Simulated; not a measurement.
# Br6Dy2, PBE: a self-consistent calculation at fixed positions

Program: an electronic-structure code (development build), plane waves with its own PAW datasets. The cell is a known structure type with other elements put in, at an estimated volume. It was generated, and needn't be a real material.

## Input

Lengths are in Å, energies in eV and positions fractional. Keys for the starting density, mixing and convergence are left out.

```yaml
crystal:
  lattice:
    - [3.97140807, 0.0, 0.0]
    - [1.98570453, -6.14808563, 0.0]
    - [0.0, 0.0, -8.8534506]
  atoms:
    - { symbol: Br, position: [0.5864, 0.8272, 0.75] }
    - { symbol: Br, position: [0.4136, 0.1728, 0.25] }
    - { symbol: Br, position: [0.1479, 0.7042, 0.4335] }
    - { symbol: Br, position: [0.8521, 0.2958, 0.9335] }
    - { symbol: Br, position: [0.8521, 0.2958, 0.5665] }
    - { symbol: Br, position: [0.1479, 0.7042, 0.0665] }
    - { symbol: Dy, position: [0.2432, 0.5136, 0.75] }
    - { symbol: Dy, position: [0.7568, 0.4864, 0.25] }
kpoints:
  mp_grid: { grid: [5, 3, 2], shift: [0.5, 0.5, 0.0] }
magnetization:
  spin_polarized: true
scf:
  occupations: { method: fermi_dirac }
hamiltonian:
  pseudopotentials: { kind: paw }
  xc: pbe
basis:
  ecutwfc: 420
```

## Result

- Free energy: -37923.6974 eV per cell, -4740.4622 eV per atom (its zero depends on the PAW datasets)
- Energy extrapolated to zero smearing: -37923.5089 eV per cell
- Valence electrons: 82
- k-points at the start of the run: 16
- Spin: collinear
- Total spin moment of the cell: about 9.9 μB

Electrons near each atom are the smooth valence density's integral over a sphere (radii in Å: Br 1.40, Dy 1.40). The spheres may overlap, only waves up to 11 Å⁻¹ are summed, and the values aren't ionic charges. The spin moments are the program's own, from other spheres that don't overlap.

| Atom | Electrons | Spin moment, μB |
|---|---|---|
| Br 1 | 6.14 | 0.04 |
| Br 2 | 6.14 | 0.04 |
| Br 3 | 6.14 | 0.03 |
| Br 4 | 6.14 | 0.03 |
| Br 5 | 6.14 | 0.03 |
| Br 6 | 6.14 | 0.03 |
| Dy 7 | 17.71 | 4.82 |
| Dy 8 | 17.71 | 4.82 |

Long-wave Fourier components of the smooth valence density, as the integral over the cell of the density times exp(-iG·r), in electrons:

| h k l | d, Å | Re | Im |
|---|---|---|---|
| 0 1 0 | 6.148 | -35.6 | 0.00 |
| 0 1 1 | 5.050 | -3.96 | 0.00 |
| 0 1 -1 | 5.050 | 3.96 | 0.00 |
| 0 0 2 | 4.427 | -27.7 | 0.00 |
| 1 0 0 | 3.779 | 3.94 | 0.00 |
| 1 1 0 | 3.779 | 3.95 | 0.00 |
| 0 1 2 | 3.592 | 21.5 | 0.00 |
| 0 1 -2 | 3.592 | 21.5 | 0.00 |
| 1 0 1 | 3.476 | 18.8 | 0.00 |
| 1 0 -1 | 3.476 | -18.8 | 0.00 |
| 1 1 1 | 3.476 | -18.8 | 0.00 |
| 1 1 -1 | 3.476 | 18.8 | 0.00 |
| 0 2 0 | 3.074 | 11.8 | 0.00 |
| 0 2 1 | 2.904 | -2.65 | 0.00 |

This state isn't known to be the ground state. An open f shell has many self-consistent states, and a run often ends in a higher one.
